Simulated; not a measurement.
# Zr8Se8Ge8, a composed functional: a self-consistent calculation at fixed positions

Program: an electronic-structure code (development build), plane waves with its own PAW datasets. The cell is strained, with displaced atoms. It was generated, and needn't be a real material.

## Input

Lengths are in Å, energies in eV and positions fractional. Keys for the starting density, mixing and convergence are left out.

```yaml
crystal:
  lattice:
    - [7.333508, 0.035057, 0.047716]
    - [0.035057, 7.470875, -0.067551]
    - [3.72, -0.057852, 8.225429]
  atoms:
    - { symbol: Zr, position: [0.333585, 0.234667, 0.256611] }
    - { symbol: Zr, position: [0.399054, 0.733097, 0.275229] }
    - { symbol: Zr, position: [0.883844, 0.25053, 0.255584] }
    - { symbol: Zr, position: [0.865226, 0.749378, 0.266014] }
    - { symbol: Zr, position: [0.411254, 0.966217, 0.710114] }
    - { symbol: Zr, position: [0.392266, 0.528752, 0.728975] }
    - { symbol: Zr, position: [0.942081, 0.991078, 0.703661] }
    - { symbol: Zr, position: [0.865559, 0.540626, 0.751168] }
    - { symbol: Se, position: [0.212701, 0.252443, 0.600097] }
    - { symbol: Se, position: [0.17592, 0.764159, 0.610391] }
    - { symbol: Se, position: [0.749162, 0.266026, 0.590487] }
    - { symbol: Se, position: [0.672118, 0.774593, 0.6317] }
    - { symbol: Se, position: [0.058512, 0.032401, 0.384716] }
    - { symbol: Se, position: [0.067266, 0.537771, 0.372315] }
    - { symbol: Se, position: [0.529426, 0.033774, 0.409581] }
    - { symbol: Se, position: [0.578471, 0.504878, 0.345367] }
    - { symbol: Ge, position: [0.964027, 0.009052, 0.990486] }
    - { symbol: Ge, position: [0.98672, 0.468448, 0.009022] }
    - { symbol: Ge, position: [0.521897, 0.994407, 0.993927] }
    - { symbol: Ge, position: [0.570251, 0.514556, 0.978073] }
    - { symbol: Ge, position: [0.238322, 0.249512, 0.960355] }
    - { symbol: Ge, position: [0.289392, 0.746113, 0.992455] }
    - { symbol: Ge, position: [0.758949, 0.209679, 0.012795] }
    - { symbol: Ge, position: [0.742799, 0.738627, 0.027743] }
kpoints:
  mp_grid: { grid: [3, 3, 3], shift: [0.5, 0.5, 0.0] }
magnetization:
  spin_polarized: false
scf:
  occupations: { method: fermi_dirac, width: 0.0177 }
  lower_state_search: "off"
hamiltonian:
  pseudopotentials: { kind: paw }
  xc: { exchange: { slater: 0.61, rpw86: 0.39 }, correlation: pbe }
basis:
  ecutwfc: 420
```

## Result

- Free energy: -110022.0947 eV per cell, -4584.2539 eV per atom (its zero depends on the PAW datasets)
- Energy extrapolated to zero smearing: -110022.0936 eV per cell
- Valence electrons: 336
- k-points at the start of the run: 14
- Spin: not polarised

Electrons near each atom are the smooth valence density's integral over a sphere (radii in Å: Zr 1.40, Se 1.40, Ge 1.40). The spheres may overlap, only waves up to 11 Å⁻¹ are summed, and the values aren't ionic charges.

| Atom | Electrons |
|---|---|
| Zr 1 | 10.08 |
| Zr 2 | 10.26 |
| Zr 3 | 10.18 |
| Zr 4 | 10.08 |
| Zr 5 | 10.37 |
| Zr 6 | 10.00 |
| Zr 7 | 10.37 |
| Zr 8 | 10.29 |
| Se 9 | 15.12 |
| Se 10 | 15.49 |
| Se 11 | 15.08 |
| Se 12 | 15.50 |
| Se 13 | 15.36 |
| Se 14 | 15.17 |
| Se 15 | 15.23 |
| Se 16 | 15.31 |
| Ge 17 | 13.54 |
| Ge 18 | 13.26 |
| Ge 19 | 13.14 |
| Ge 20 | 13.48 |
| Ge 21 | 13.11 |
| Ge 22 | 13.07 |
| Ge 23 | 13.54 |
| Ge 24 | 13.54 |

Long-wave Fourier components of the smooth valence density, as its integral over the cell times exp(-iG·r), in electrons:

| h k l | d, Å | Re | Im |
|---|---|---|---|
| 0 0 1 | 8.200 | 4.45 | -1.43 |
| 0 1 0 | 7.470 | 4.07 | 3.66 |
| 1 0 1 | 6.727 | 1.66 | 13.0 |
| 1 0 0 | 6.662 | 2.40 | 9.15 |
| 0 1 -1 | 5.573 | 0.46 | -4.72 |
| 0 1 1 | 5.472 | -14.3 | 7.91 |
| 1 1 0 | 5.012 | -2.44 | -20.3 |
| 1 1 1 | 5.002 | -0.86 | -5.25 |
| 1 -1 1 | 4.995 | 1.97 | 11.6 |
| 1 -1 0 | 4.932 | 2.92 | 8.48 |
| 1 0 2 | 4.411 | 12.0 | 3.68 |
| 1 0 -1 | 4.356 | -7.14 | 16.0 |
| 0 0 2 | 4.100 | 39.1 | -0.24 |
| 1 -1 2 | 3.813 | -8.81 | 12.4 |

This state isn't known to be the ground state.
